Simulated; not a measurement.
# Zn2Fe4O8, PBEsol +U: a self-consistent calculation at fixed positions

Program: an electronic-structure code (development build), plane waves with its own PAW datasets. The cell matches entry 1010130 of the Crystallography Open Database, at 1.032 times its volume per atom.

## Input

Lengths are in Å, energies in eV and positions fractional. Keys for the starting density, mixing and convergence are left out.

```yaml
crystal:
  lattice:
    - [0.0, 4.21936454, 4.21936454]
    - [4.21936454, 0.0, 4.21936454]
    - [4.21936454, 4.21936454, 0.0]
  atoms:
    - { symbol: Zn, position: [0.0, 0.0, 0.0] }
    - { symbol: Zn, position: [0.25, 0.25, 0.25] }
    - { symbol: Fe, position: [0.625, 0.625, 0.625], spin: 4.0 }
    - { symbol: Fe, position: [0.125, 0.625, 0.625], spin: 4.0 }
    - { symbol: Fe, position: [0.625, 0.625, 0.125], spin: 4.0 }
    - { symbol: Fe, position: [0.625, 0.125, 0.625], spin: 4.0 }
    - { symbol: O, position: [0.375, 0.375, 0.375] }
    - { symbol: O, position: [0.375, 0.875, 0.875] }
    - { symbol: O, position: [0.375, 0.375, 0.875] }
    - { symbol: O, position: [0.875, 0.375, 0.875] }
    - { symbol: O, position: [0.875, 0.375, 0.375] }
    - { symbol: O, position: [0.875, 0.875, 0.875] }
    - { symbol: O, position: [0.375, 0.875, 0.375] }
    - { symbol: O, position: [0.875, 0.875, 0.375] }
kpoints:
  mp_grid: { grid: [4, 4, 4], shift: [0.0, 0.0, 0.0] }
magnetization:
  spin_polarized: true
scf:
  occupations: { method: cold, width: 0.063 }
  lower_state_search: "off"
hamiltonian:
  pseudopotentials: { kind: paw }
  xc: pbesol
  hubbard:
    projectors: all-electron-ortho-atomic
    sites: [{ species: Fe, l: d, u_eff: 5.0 }]
basis:
  ecutwfc: 420
```

## Result

- Free energy: -28831.7014 eV per cell, -2059.4072 eV per atom (its zero depends on the PAW datasets)
- Energy extrapolated to zero smearing: -28831.7014 eV per cell
- Valence electrons: 136
- k-points at the start of the run: 8
- Spin: collinear
- Total spin moment of the cell: about 20.0 μB

Electrons near each atom are the smooth valence density's integral over a sphere (radii in Å: Zn 1.40, Fe 1.40, O 0.95). The spheres may overlap, only waves up to 11 Å⁻¹ are summed, and the values aren't ionic charges. The spin moments are the program's own, from other spheres that don't overlap.

| Atom | Electrons | Spin moment, μB |
|---|---|---|
| Zn 1 | 12.80 | 0.07 |
| Zn 2 | 12.80 | 0.07 |
| Fe 3 | 15.33 | 3.98 |
| Fe 4 | 15.33 | 3.98 |
| Fe 5 | 15.33 | 3.98 |
| Fe 6 | 15.33 | 3.98 |
| O 7 | 5.69 | 0.30 |
| O 8 | 5.69 | 0.30 |
| O 9 | 5.69 | 0.30 |
| O 10 | 5.69 | 0.30 |
| O 11 | 5.69 | 0.30 |
| O 12 | 5.69 | 0.30 |
| O 13 | 5.69 | 0.30 |
| O 14 | 5.69 | 0.30 |

Long-wave Fourier components of the smooth valence density, as its integral over the cell times exp(-iG·r), in electrons:

| h k l | d, Å | Re | Im |
|---|---|---|---|
| 0 0 1 | 4.872 | -8.97 | 8.97 |
| 0 1 0 | 4.872 | -8.97 | 8.97 |
| 1 0 0 | 4.872 | -8.97 | 8.97 |
| 1 1 1 | 4.872 | -8.97 | -8.97 |
| 0 1 -1 | 2.983 | 16.7 | 0.00 |
| 1 0 -1 | 2.983 | 16.7 | 0.00 |
| 1 1 2 | 2.983 | 16.7 | 0.00 |
| 1 2 1 | 2.983 | 16.7 | 0.00 |
| 1 -1 0 | 2.983 | 16.7 | 0.00 |
| 2 1 1 | 2.983 | 16.7 | 0.00 |
| 0 1 2 | 2.544 | 21.9 | 21.9 |
| 0 2 1 | 2.544 | 21.9 | 21.9 |
| 1 0 2 | 2.544 | 21.9 | 21.9 |
| 1 1 -1 | 2.544 | 21.9 | -21.9 |

This state isn't known to be the ground state.
